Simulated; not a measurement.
# Nb2Br10, r2SCAN: a self-consistent calculation at fixed positions

Program: an electronic-structure code (development build), plane waves with its own PAW datasets. The cell is a slab in vacuum. It was generated, and needn't be a real material.

## Input

Lengths are in Å, energies in eV and positions fractional. Keys for the starting density, mixing and convergence are left out.

```yaml
crystal:
  lattice:
    - [6.943717, 0.0, 0.0]
    - [3.442737, -8.98414, 0.0]
    - [0.0, 0.0, 16.288297]
  atoms:
    - { symbol: Nb, position: [0.705485, 0.7634, 0.055278] }
    - { symbol: Nb, position: [0.085173, 0.332102, 0.131548] }
    - { symbol: Br, position: [0.935209, 0.608249, 0.197836] }
    - { symbol: Br, position: [0.815795, 0.453754, 0.026127] }
    - { symbol: Br, position: [0.414827, 0.712767, 0.141895] }
    - { symbol: Br, position: [0.299041, 0.367263, 0.040509] }
    - { symbol: Br, position: [0.581207, 0.839812, 0.336385] }
    - { symbol: Br, position: [0.728607, 0.309989, 0.198088] }
    - { symbol: Br, position: [0.064412, 0.906847, 0.283681] }
    - { symbol: Br, position: [0.24423, 0.254727, 0.249237] }
    - { symbol: Br, position: [0.682008, 0.967614, 0.122375] }
    - { symbol: Br, position: [0.106266, 0.081706, 0.064347] }
kpoints:
  mp_grid: { grid: [3, 2, 1], shift: [0.5, 0.5, 0.0] }
magnetization:
  spin_polarized: false
scf:
  occupations: { method: fermi_dirac }
  lower_state_search: "off"
hamiltonian:
  pseudopotentials: { kind: paw }
  xc: r2scan
basis:
  ecutwfc: 500
```

## Result

- Free energy: -37058.7958 eV per cell, -3088.2330 eV per atom (its zero depends on the PAW datasets)
- Energy extrapolated to zero smearing: -37058.6594 eV per cell
- Valence electrons: 96
- k-points at the start of the run: 3
- Spin: not polarised

Electrons near each atom are the smooth valence density's integral over a sphere (radii in Å: Nb 1.40, Br 1.40). The spheres may overlap, only waves up to 11 Å⁻¹ are summed, and the values aren't ionic charges.

| Atom | Electrons |
|---|---|
| Nb 1 | 11.19 |
| Nb 2 | 11.58 |
| Br 3 | 6.01 |
| Br 4 | 6.20 |
| Br 5 | 5.96 |
| Br 6 | 6.30 |
| Br 7 | 5.83 |
| Br 8 | 6.04 |
| Br 9 | 5.83 |
| Br 10 | 6.24 |
| Br 11 | 6.22 |
| Br 12 | 6.08 |

Long-wave Fourier components of the smooth valence density, as the integral over the cell of the density times exp(-iG·r), in electrons:

| h k l | d, Å | Re | Im |
|---|---|---|---|
| 0 0 1 | 16.288 | 48.1 | -61.4 |
| 0 1 0 | 8.984 | -3.58 | -0.11 |
| 0 0 2 | 8.144 | -2.38 | -40.2 |
| 0 1 1 | 7.867 | -9.99 | -5.05 |
| 0 1 -1 | 7.867 | -9.08 | -4.21 |
| 1 0 0 | 6.484 | 9.17 | 6.25 |
| 1 1 0 | 6.470 | -25.4 | -15.0 |
| 0 1 2 | 6.034 | -10.9 | 11.4 |
| 0 1 -2 | 6.034 | 3.16 | -6.72 |
| 1 0 1 | 6.024 | 7.44 | -1.36 |
| 1 0 -1 | 6.024 | 5.25 | 13.0 |
| 1 1 1 | 6.013 | -23.4 | 4.24 |
| 1 1 -1 | 6.013 | -8.06 | -22.9 |
| 0 0 3 | 5.429 | -1.42 | -17.6 |

This state isn't known to be the ground state.
